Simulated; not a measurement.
# Cs2YCl6Na, RPBE: a self-consistent calculation at fixed positions

Program: an electronic-structure code (development build), plane waves with its own PAW datasets. The cell is a known structure type with other elements put in, at an estimated volume, with no exact symmetry. It was generated, and needn't be a real material.

## Input

Lengths are in Å, energies in eV and positions fractional. Keys for the starting density, mixing and convergence are left out.

```yaml
crystal:
  lattice:
    - [-0.01229248, 5.21947837, 5.19711015]
    - [5.28502889, -0.02716012, 5.21197778]
    - [5.26445375, 5.21376985, -0.00658397]
  atoms:
    - { symbol: Cs, position: [0.247065, 0.233021, 0.25217] }
    - { symbol: Cs, position: [0.762425, 0.72823, 0.760952] }
    - { symbol: "Y", position: [0.997091, 0.009972, 0.009591] }
    - { symbol: Cl, position: [0.764869, 0.239377, 0.250195] }
    - { symbol: Cl, position: [0.245247, 0.757789, 0.228868] }
    - { symbol: Cl, position: [0.260963, 0.759494, 0.747115] }
    - { symbol: Cl, position: [0.773441, 0.252146, 0.742486] }
    - { symbol: Cl, position: [0.26258, 0.212404, 0.758001] }
    - { symbol: Cl, position: [0.765793, 0.77126, 0.216836] }
    - { symbol: Na, position: [0.497346, 0.485556, 0.525282] }
kpoints:
  mp_grid: { grid: [3, 3, 3], shift: [0.0, 0.5, 0.5] }
magnetization:
  spin_polarized: false
scf:
  occupations: { method: gaussian, width: 0.0113 }
  lower_state_search: "off"
hamiltonian:
  pseudopotentials: { kind: paw }
  xc: rpbe
basis:
  ecutwfc: 420
```

## Result

- Free energy: -23225.2805 eV per cell, -2322.5281 eV per atom (its zero depends on the PAW datasets)
- Energy extrapolated to zero smearing: -23225.2805 eV per cell
- Valence electrons: 80
- k-points at the start of the run: 14
- Spin: not polarised

Electrons near each atom are the smooth valence density's integral over a sphere (radii in Å: Cs 1.40, Y 1.40, Cl 1.28, Na 1.40). The spheres may overlap, only waves up to 11 Å⁻¹ are summed, and the values aren't ionic charges.

| Atom | Electrons |
|---|---|
| Cs 1 | 6.71 |
| Cs 2 | 6.71 |
| Y 3 | 9.10 |
| Cl 4 | 6.32 |
| Cl 5 | 6.32 |
| Cl 6 | 6.28 |
| Cl 7 | 6.31 |
| Cl 8 | 6.34 |
| Cl 9 | 6.32 |
| Na 10 | 8.32 |

Long-wave Fourier components of the smooth valence density, as its integral over the cell times exp(-iG·r), in electrons:

| h k l | d, Å | Re | Im |
|---|---|---|---|
| 0 1 0 | 6.074 | 3.66 | -1.13 |
| 1 0 0 | 6.051 | 2.60 | -0.12 |
| 0 0 1 | 6.043 | 3.02 | 0.96 |
| 1 1 1 | 6.032 | 2.45 | -0.46 |
| 0 1 1 | 5.281 | 15.2 | -0.50 |
| 1 0 1 | 5.230 | 15.3 | -1.91 |
| 1 1 0 | 5.208 | 15.5 | -2.10 |
| 1 -1 0 | 3.728 | 12.8 | -1.54 |
| 1 2 1 | 3.711 | 13.1 | 0.15 |
| 1 0 -1 | 3.705 | 13.0 | 2.87 |
| 1 1 2 | 3.704 | 12.8 | -1.68 |
| 0 1 -1 | 3.698 | 13.1 | 4.46 |
| 2 1 1 | 3.683 | 13.0 | -1.04 |
| 0 2 1 | 3.186 | -0.40 | -0.91 |

This state isn't known to be the ground state.
